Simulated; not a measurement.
# Al2N6Ti8, a composed functional: a self-consistent calculation at fixed positions

Program: an electronic-structure code (development build), plane waves with its own PAW datasets. The cell is a slab in vacuum. It was generated, and needn't be a real material.

## Input

Lengths are in Å, energies in eV and positions fractional. Keys for the starting density, mixing and convergence are left out.

```yaml
crystal:
  lattice:
    - [2.968345, 0.0, 0.0]
    - [1.512036, -2.600824, 0.0]
    - [0.0, 0.0, 31.546477]
  atoms:
    - { symbol: Al, position: [0.345177, 0.323316, 0.132068] }
    - { symbol: Al, position: [0.785112, 0.619777, 0.489771] }
    - { symbol: "N", position: [0.14855, 0.913658, 0.678477] }
    - { symbol: "N", position: [0.030011, 0.003716, 0.308678] }
    - { symbol: Ti, position: [0.98985, 0.99758, 0.054049] }
    - { symbol: Ti, position: [0.072517, 0.954334, 0.422237] }
    - { symbol: Ti, position: [0.032623, 0.032012, 0.197206] }
    - { symbol: Ti, position: [0.061638, 0.919617, 0.561425] }
    - { symbol: Ti, position: [0.456891, 0.248392, 0.719453] }
    - { symbol: Ti, position: [0.743568, 0.575605, 0.351685] }
    - { symbol: Ti, position: [0.385385, 0.336257, 0.271173] }
    - { symbol: Ti, position: [0.830222, 0.570741, 0.634493] }
    - { symbol: "N", position: [0.684343, 0.65726, 0.01928] }
    - { symbol: "N", position: [0.448571, 0.225198, 0.387998] }
    - { symbol: "N", position: [0.744506, 0.58475, 0.234278] }
    - { symbol: "N", position: [0.415504, 0.235413, 0.597339] }
kpoints:
  mp_grid: { grid: [7, 7, 1], shift: [0.0, 0.0, 0.0] }
magnetization:
  spin_polarized: false
scf:
  occupations: { method: fermi_dirac, width: 0.0947 }
  lower_state_search: "off"
hamiltonian:
  pseudopotentials: { kind: paw }
  xc: { exchange: { b88: 0.34, pbe: 0.66 }, correlation: vwn5 }
basis:
  ecutwfc: 420
```

## Result

- Free energy: -23662.7833 eV per cell, -1478.9240 eV per atom (its zero depends on the PAW datasets)
- Energy extrapolated to zero smearing: -23662.6514 eV per cell
- Valence electrons: 132
- k-points at the start of the run: 25
- Spin: not polarised

Electrons near each atom are the smooth valence density's integral over a sphere (radii in Å: Al 1.40, N 1.02, Ti 1.40). The spheres may overlap, only waves up to 11 Å⁻¹ are summed, and the values aren't ionic charges.

| Atom | Electrons |
|---|---|
| Al 1 | 2.24 |
| Al 2 | 2.25 |
| N 3 | 4.96 |
| N 4 | 5.08 |
| Ti 5 | 11.26 |
| Ti 6 | 11.66 |
| Ti 7 | 11.62 |
| Ti 8 | 11.46 |
| Ti 9 | 11.01 |
| Ti 10 | 11.72 |
| Ti 11 | 11.85 |
| Ti 12 | 11.62 |
| N 13 | 4.73 |
| N 14 | 5.21 |
| N 15 | 5.19 |
| N 16 | 5.18 |

Long-wave Fourier components of the smooth valence density, as its integral over the cell times exp(-iG·r), in electrons:

| h k l | d, Å | Re | Im |
|---|---|---|---|
| 0 0 1 | 31.547 | -32.7 | -25.6 |
| 0 0 2 | 15.773 | -13.8 | -19.7 |
| 0 0 3 | 10.515 | 32.6 | 1.69 |
| 0 0 4 | 7.887 | -1.47 | -3.11 |
| 0 0 5 | 6.309 | 15.0 | -12.5 |
| 0 0 6 | 5.258 | -14.1 | -25.2 |
| 0 0 7 | 4.507 | 6.06 | -7.26 |
| 0 0 8 | 3.943 | -11.7 | -2.18 |
| 0 0 9 | 3.505 | -8.72 | 0.60 |
| 0 0 10 | 3.155 | -5.83 | -6.33 |
| 0 0 11 | 2.868 | 9.28 | 1.02 |
| 0 0 12 | 2.629 | -8.90 | 1.05 |
| 0 1 0 | 2.601 | 11.6 | -3.03 |
| 0 1 1 | 2.592 | -0.02 | -3.18 |

This state isn't known to be the ground state.
